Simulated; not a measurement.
# SrFeO2, r2SCAN: a self-consistent calculation at fixed positions

Program: an electronic-structure code (development build), plane waves with its own PAW datasets. The cell is strained, with displaced atoms. It was generated, and needn't be a real material.

## Input

Lengths are in Å, energies in eV and positions fractional. Keys for the starting density, mixing and convergence are left out.

```yaml
crystal:
  lattice:
    - [4.132336, -0.102987, -0.011015]
    - [-0.102987, 3.964447, 0.000984]
    - [-0.00959, 0.000857, 3.510702]
  atoms:
    - { symbol: Sr, position: [0.465703, 0.514797, 0.487212] }
    - { symbol: Fe, position: [0.005434, 0.035764, 0.015943] }
    - { symbol: O, position: [0.482153, 0.999634, 0.95257] }
    - { symbol: O, position: [0.001488, 0.462888, 0.96926] }
kpoints:
  mp_grid: { grid: [4, 5, 5], shift: [0.5, 0.0, 0.5] }
magnetization:
  spin_polarized: true
scf:
  occupations: { method: fermi_dirac }
hamiltonian:
  pseudopotentials: { kind: paw }
  xc: r2scan
basis:
  ecutwfc: 500
```

## Result

- Free energy: -9181.0545 eV per cell, -2295.2636 eV per atom (its zero depends on the PAW datasets)
- Energy extrapolated to zero smearing: -9181.0378 eV per cell
- Valence electrons: 38
- k-points at the start of the run: 50
- Spin: collinear
- Total spin moment of the cell: about 3.7 μB

Electrons near each atom are the smooth valence density's integral over a sphere (radii in Å: Sr 1.40, Fe 1.40, O 0.95). The spheres may overlap, only waves up to 11 Å⁻¹ are summed, and the values aren't ionic charges. The spin moments are the program's own, from other spheres that don't overlap.

| Atom | Electrons | Spin moment, μB |
|---|---|---|
| Sr 1 | 8.09 | -0.01 |
| Fe 2 | 16.05 | 2.94 |
| O 3 | 5.68 | 0.14 |
| O 4 | 5.78 | 0.17 |

Long-wave Fourier components of the smooth valence density, as the integral over the cell of the density times exp(-iG·r), in electrons:

| h k l | d, Å | Re | Im |
|---|---|---|---|
| 1 0 0 | 4.128 | 6.84 | -2.47 |
| 0 1 0 | 3.961 | 6.59 | -3.52 |
| 0 0 1 | 3.511 | 16.2 | 0.77 |
| 1 -1 0 | 2.933 | 6.50 | 4.12 |
| 1 1 0 | 2.788 | 6.23 | -3.78 |
| 1 0 -1 | 2.682 | 14.5 | 1.17 |
| 1 0 1 | 2.667 | 14.4 | -1.16 |
| 0 1 1 | 2.627 | 13.9 | -3.85 |
| 0 1 -1 | 2.627 | 14.0 | -3.34 |
| 1 -1 -1 | 2.256 | -0.72 | 4.17 |
| 1 -1 1 | 2.247 | -0.29 | -1.51 |
| 1 1 -1 | 2.187 | -0.60 | -1.06 |
| 1 1 1 | 2.180 | -0.52 | -6.50 |
| 2 0 0 | 2.064 | 17.3 | 1.08 |

This state isn't known to be the ground state.
